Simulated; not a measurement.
# Na2Be2As2Zr4N4S2, PBE: a self-consistent calculation at fixed positions

Program: an electronic-structure code (development build), plane waves with its own PAW datasets. The cell is a stack of two films. It was generated, and needn't be a real material.

## Input

Lengths are in Å, energies in eV and positions fractional. Keys for the starting density, mixing and convergence are left out.

```yaml
crystal:
  lattice:
    - [3.670727, 0.059205, -0.138083]
    - [-1.886634, -3.156693, 0.084561]
    - [-0.826865, -0.107314, 21.743519]
  atoms:
    - { symbol: Na, position: [0.816503, 0.933857, 0.265619] }
    - { symbol: Na, position: [0.777174, 0.916277, 0.051581] }
    - { symbol: Be, position: [0.453605, 0.260323, 0.159268] }
    - { symbol: Be, position: [0.119365, 0.587327, 0.371239] }
    - { symbol: As, position: [0.467363, 0.265298, 0.372184] }
    - { symbol: As, position: [0.131892, 0.580371, 0.161013] }
    - { symbol: Zr, position: [0.036156, 0.477463, 0.645528] }
    - { symbol: Zr, position: [0.695299, 0.821745, 0.914363] }
    - { symbol: Zr, position: [0.036774, 0.472439, 0.48461] }
    - { symbol: Zr, position: [0.699076, 0.812939, 0.757997] }
    - { symbol: "N", position: [0.075711, 0.519864, 0.744077] }
    - { symbol: "N", position: [0.699101, 0.826523, 0.474055] }
    - { symbol: "N", position: [0.032683, 0.489633, 0.929745] }
    - { symbol: "N", position: [0.704152, 0.831676, 0.658847] }
    - { symbol: S, position: [0.390664, 0.160857, 0.837252] }
    - { symbol: S, position: [0.387368, 0.168868, 0.56572] }
kpoints:
  mp_grid: { grid: [6, 6, 1], shift: [0.5, 0.5, 0.5] }
magnetization:
  spin_polarized: false
scf:
  occupations: { method: fermi_dirac }
  lower_state_search: "off"
hamiltonian:
  pseudopotentials: { kind: paw }
  xc: pbe
basis:
  ecutwfc: 420
```

## Result

- Free energy: -32959.6769 eV per cell, -2059.9798 eV per atom (its zero depends on the PAW datasets)
- Energy extrapolated to zero smearing: -32959.6121 eV per cell
- Valence electrons: 132
- k-points at the start of the run: 18
- Spin: not polarised

Electrons near each atom are the smooth valence density's integral over a sphere (radii in Å: Na 1.40, Be 1.31, As 1.40, Zr 1.40, N 1.02, S 1.32). The spheres may overlap, only waves up to 11 Å⁻¹ are summed, and the values aren't ionic charges.

| Atom | Electrons |
|---|---|
| Na 1 | 8.30 |
| Na 2 | 8.26 |
| Be 3 | 2.40 |
| Be 4 | 2.54 |
| As 5 | 14.40 |
| As 6 | 14.43 |
| Zr 7 | 10.48 |
| Zr 8 | 10.29 |
| Zr 9 | 10.38 |
| Zr 10 | 10.53 |
| N 11 | 5.10 |
| N 12 | 4.93 |
| N 13 | 4.90 |
| N 14 | 5.08 |
| S 15 | 5.57 |
| S 16 | 5.53 |

Long-wave Fourier components of the smooth valence density, as its integral over the cell times exp(-iG·r), in electrons:

| h k l | d, Å | Re | Im |
|---|---|---|---|
| 0 0 1 | 21.697 | -9.03 | 5.83 |
| 0 0 2 | 10.848 | -4.91 | 1.77 |
| 0 0 3 | 7.232 | -3.98 | -6.10 |
| 0 0 4 | 5.424 | -8.52 | 16.4 |
| 0 0 5 | 4.339 | -6.31 | 8.76 |
| 0 0 6 | 3.616 | 1.14 | 1.20 |
| 1 -1 0 | 3.204 | -1.47 | 17.9 |
| 1 -1 -1 | 3.203 | 9.37 | 10.6 |
| 1 -1 1 | 3.138 | -3.69 | 11.1 |
| 1 -1 -2 | 3.133 | -14.6 | -15.4 |
| 0 1 0 | 3.126 | -6.72 | 11.6 |
| 1 0 0 | 3.116 | 8.95 | 12.1 |
| 1 0 -1 | 3.111 | 11.2 | 4.69 |
| 0 0 7 | 3.099 | -21.4 | -14.9 |

This state isn't known to be the ground state.
